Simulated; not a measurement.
# Ca2Na2C3O9, PBE: a self-consistent calculation at fixed positions

Program: an electronic-structure code (development build), plane waves with its own PAW datasets. The cell is a slab in vacuum. It was generated, and needn't be a real material.

## Input

Lengths are in Å, energies in eV and positions fractional. Keys for the starting density, mixing and convergence are left out.

```yaml
crystal:
  lattice:
    - [4.853018, 0.0, 0.0]
    - [-0.246326, -6.74631, 0.0]
    - [0.0, 0.0, 14.681479]
  atoms:
    - { symbol: Ca, position: [0.535754, 0.845717, 0.330084] }
    - { symbol: Ca, position: [0.507903, 0.683463, 0.090205] }
    - { symbol: Na, position: [0.043868, 0.500672, 0.389131] }
    - { symbol: Na, position: [0.525247, 0.331678, 0.255555] }
    - { symbol: C, position: [0.023235, 0.078509, 0.372996] }
    - { symbol: C, position: [0.019601, 0.64868, 0.197359] }
    - { symbol: O, position: [0.029297, 0.8764, 0.362818] }
    - { symbol: O, position: [0.018104, 0.749206, 0.117228] }
    - { symbol: O, position: [0.799309, 0.169812, 0.363853] }
    - { symbol: O, position: [0.247127, 0.610081, 0.238092] }
    - { symbol: O, position: [0.276886, 0.175652, 0.365295] }
    - { symbol: O, position: [0.781204, 0.623353, 0.236172] }
    - { symbol: C, position: [0.510715, 0.115354, 0.098014] }
    - { symbol: O, position: [0.503874, 0.024172, 0.027915] }
    - { symbol: O, position: [0.505091, 0.314479, 0.087492] }
    - { symbol: O, position: [0.503368, 0.028166, 0.17469] }
kpoints:
  mp_grid: { grid: [4, 3, 1], shift: [0.0, 0.5, 0.0] }
magnetization:
  spin_polarized: false
scf:
  occupations: { method: fermi_dirac }
  lower_state_search: "off"
hamiltonian:
  pseudopotentials: { kind: paw }
  xc: pbe
basis:
  ecutwfc: 420
```

## Result

- Free energy: -12472.7803 eV per cell, -779.5488 eV per atom (its zero depends on the PAW datasets)
- Energy extrapolated to zero smearing: -12472.7565 eV per cell
- Valence electrons: 104
- k-points at the start of the run: 7
- Spin: not polarised

Electrons near each atom are the smooth valence density's integral over a sphere (radii in Å: Ca 1.40, Na 1.40, C 1.06, O 0.95). The spheres may overlap, only waves up to 11 Å⁻¹ are summed, and the values aren't ionic charges.

| Atom | Electrons |
|---|---|
| Ca 1 | 8.40 |
| Ca 2 | 8.37 |
| Na 3 | 8.22 |
| Na 4 | 8.47 |
| C 5 | 5.40 |
| C 6 | 5.67 |
| O 7 | 5.83 |
| O 8 | 5.82 |
| O 9 | 5.94 |
| O 10 | 5.96 |
| O 11 | 5.81 |
| O 12 | 5.97 |
| C 13 | 6.18 |
| O 14 | 6.06 |
| O 15 | 5.84 |
| O 16 | 5.98 |

Long-wave Fourier components of the smooth valence density, as its integral over the cell times exp(-iG·r), in electrons:

| h k l | d, Å | Re | Im |
|---|---|---|---|
| 0 0 1 | 14.681 | 5.77 | -75.5 |
| 0 0 2 | 7.341 | -18.2 | 3.92 |
| 0 1 0 | 6.746 | 3.01 | 6.18 |
| 0 1 1 | 6.130 | 6.06 | 8.27 |
| 0 1 -1 | 6.130 | -6.16 | 4.76 |
| 0 1 2 | 4.967 | 18.4 | 1.28 |
| 0 1 -2 | 4.967 | -0.63 | -11.2 |
| 0 0 3 | 4.894 | 16.9 | -19.4 |
| 1 0 0 | 4.850 | -16.0 | -0.96 |
| 1 0 1 | 4.605 | -24.0 | 11.5 |
| 1 0 -1 | 4.605 | -23.6 | -7.15 |
| 1 0 2 | 4.046 | 2.89 | 20.1 |
| 1 0 -2 | 4.046 | -1.57 | -23.3 |
| 1 -1 0 | 4.008 | -11.3 | -10.8 |

This state isn't known to be the ground state.
